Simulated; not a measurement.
# Fe2P2, PBEsol +U: a self-consistent calculation at fixed positions

Program: an electronic-structure code (development build), plane waves with its own PAW datasets. The cell is a known structure type with other elements put in, at an estimated volume. It was generated, and needn't be a real material.

## Input

Lengths are in Å, energies in eV and positions fractional. Keys for the starting density, mixing and convergence are left out.

```yaml
crystal:
  lattice:
    - [4.99734377, 2.49867189, 2.49867189]
    - [2.49867189, 4.99734377, 2.49867189]
    - [2.49867189, 2.49867189, 4.99734377]
  symmetry: { detect: false, time_reversal: true }
  atoms:
    - { symbol: Fe, position: [0.0, 0.0, 0.0], spin: 5.0 }
    - { symbol: Fe, position: [0.5, 0.5, 0.5], spin: 5.0 }
    - { symbol: P, position: [0.25, 0.25, 0.25] }
    - { symbol: P, position: [0.75, 0.75, 0.75] }
kpoints:
  mp_grid: { grid: [6, 6, 6], shift: [0.5, 0.5, 0.5] }
magnetization:
  spin_polarized: true
scf:
  occupations: { method: fermi_dirac, width: 0.0591 }
hamiltonian:
  pseudopotentials: { kind: paw }
  xc: pbesol
  hubbard:
    projectors: all-electron-ortho-atomic
    sites: [{ species: Fe, l: d, u_eff: 6.07 }]
basis:
  ecutwfc: 420
```

## Result

- Free energy: -10371.5585 eV per cell, -2592.8896 eV per atom (its zero depends on the PAW datasets)
- Energy extrapolated to zero smearing: -10371.5507 eV per cell
- Valence electrons: 42
- k-points at the start of the run: 108
- Spin: collinear
- Total spin moment of the cell: about 6.2 μB

Electrons near each atom are the smooth valence density's integral over a sphere (radii in Å: Fe 1.40, P 1.39). The spheres may overlap, only waves up to 11 Å⁻¹ are summed, and the values aren't ionic charges. The spin moments are the program's own, from other spheres that don't overlap.

| Atom | Electrons | Spin moment, μB |
|---|---|---|
| Fe 1 | 15.42 | 3.29 |
| Fe 2 | 15.42 | 3.29 |
| P 3 | 4.62 | -0.24 |
| P 4 | 4.62 | -0.24 |

Long-wave Fourier components of the smooth valence density, as its integral over the cell times exp(-iG·r), in electrons:

| h k l | d, Å | Re | Im |
|---|---|---|---|
| 0 1 0 | 3.014 | 0.07 | 0.00 |
| 1 0 0 | 3.014 | -0.08 | 0.00 |
| 2 2 2 | 2.885 | 18.9 | 0.00 |
| 0 1 1 | 2.885 | 18.9 | 0.00 |
| 1 0 1 | 2.885 | 18.9 | 0.00 |
| 1 1 0 | 2.885 | 18.9 | 0.00 |
| 1 1 2 | 2.499 | 22.1 | 0.00 |
| 1 2 1 | 2.499 | 22.3 | 0.00 |
| 2 1 1 | 2.499 | 22.3 | 0.00 |
| 2 1 2 | 2.293 | 0.02 | 0.00 |
| 2 3 2 | 1.923 | 0.20 | 0.00 |
| 3 2 2 | 1.923 | -0.19 | 0.00 |
| 2 3 3 | 1.767 | 14.7 | 0.00 |
| 3 2 3 | 1.767 | 14.7 | 0.00 |

A later search on this cell and these settings reached a state 1.9 meV per atom lower, so the state above isn't the ground state.
